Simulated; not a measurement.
# Co3NiY2Ga6, a composed functional: a self-consistent calculation at fixed positions

Program: an electronic-structure code (development build), plane waves with its own PAW datasets. The cell is a crystal's, with a point defect. It was generated, and needn't be a real material.

## Input

Lengths are in Å, energies in eV and positions fractional. Keys for the starting density, mixing and convergence are left out.

```yaml
crystal:
  lattice:
    - [4.897027, 3.872307, -0.144989]
    - [4.860827, -3.824645, 0.07284]
    - [0.036986, 0.147022, -5.154536]
  atoms:
    - { symbol: Co, position: [0.215093, 0.205785, 0.016763] }
    - { symbol: Co, position: [0.775286, 0.829525, 0.474394] }
    - { symbol: Ni, position: [0.804184, 0.77064, 0.994746] }
    - { symbol: Co, position: [0.205094, 0.241605, 0.492724] }
    - { symbol: "Y", position: [0.334589, 0.696521, 0.749637] }
    - { symbol: "Y", position: [0.665637, 0.316553, 0.241125] }
    - { symbol: Ga, position: [0.550472, 0.086683, 0.751299] }
    - { symbol: Ga, position: [0.447385, 0.927581, 0.274255] }
    - { symbol: Ga, position: [0.087821, 0.543322, 0.223968] }
    - { symbol: Ga, position: [0.904537, 0.452723, 0.751467] }
    - { symbol: Ga, position: [0.947491, 0.059145, 0.726521] }
    - { symbol: Ga, position: [0.052619, 0.949989, 0.24314] }
kpoints:
  mp_grid: { grid: [3, 3, 4], shift: [0.5, 0.0, 0.0] }
magnetization:
  spin_polarized: false
scf:
  occupations: { method: gaussian, width: 0.162 }
  lower_state_search: "off"
hamiltonian:
  pseudopotentials: { kind: paw }
  xc: { exchange: rpbe, correlation: pbe }
basis:
  ecutwfc: 420
```

## Result

- Free energy: -51684.2039 eV per cell, -4307.0170 eV per atom (its zero depends on the PAW datasets)
- Energy extrapolated to zero smearing: -51684.1502 eV per cell
- Valence electrons: 169
- k-points at the start of the run: 19
- Spin: not polarised

Electrons near each atom are the smooth valence density's integral over a sphere (radii in Å: Co 1.39, Ni 1.38, Y 1.40, Ga 1.40). The spheres may overlap, only waves up to 11 Å⁻¹ are summed, and the values aren't ionic charges.

| Atom | Electrons |
|---|---|
| Co 1 | 16.94 |
| Co 2 | 17.01 |
| Ni 3 | 17.89 |
| Co 4 | 16.93 |
| Y 5 | 8.83 |
| Y 6 | 8.84 |
| Ga 7 | 12.36 |
| Ga 8 | 12.43 |
| Ga 9 | 12.40 |
| Ga 10 | 12.33 |
| Ga 11 | 12.51 |
| Ga 12 | 12.55 |

Long-wave Fourier components of the smooth valence density, as its integral over the cell times exp(-iG·r), in electrons:

| h k l | d, Å | Re | Im |
|---|---|---|---|
| 1 0 0 | 6.065 | 26.5 | 1.15 |
| 0 1 0 | 6.012 | 28.4 | -2.02 |
| 0 0 1 | 5.148 | 0.70 | -4.03 |
| 1 1 0 | 4.878 | -45.6 | 3.13 |
| 1 0 1 | 4.033 | -9.22 | -1.41 |
| 0 1 -1 | 3.981 | -15.1 | 5.02 |
| 1 -1 0 | 3.844 | 23.8 | 2.81 |
| 0 1 1 | 3.843 | 3.52 | 1.68 |
| 1 0 -1 | 3.825 | 16.6 | 0.82 |
| 1 1 1 | 3.566 | 0.59 | 2.61 |
| 1 1 -1 | 3.516 | -5.11 | -5.21 |
| 1 -1 1 | 3.167 | -10.0 | -16.5 |
| 2 0 0 | 3.032 | -13.7 | 0.96 |
| 0 2 0 | 3.006 | -11.8 | 5.50 |

This state isn't known to be the ground state.
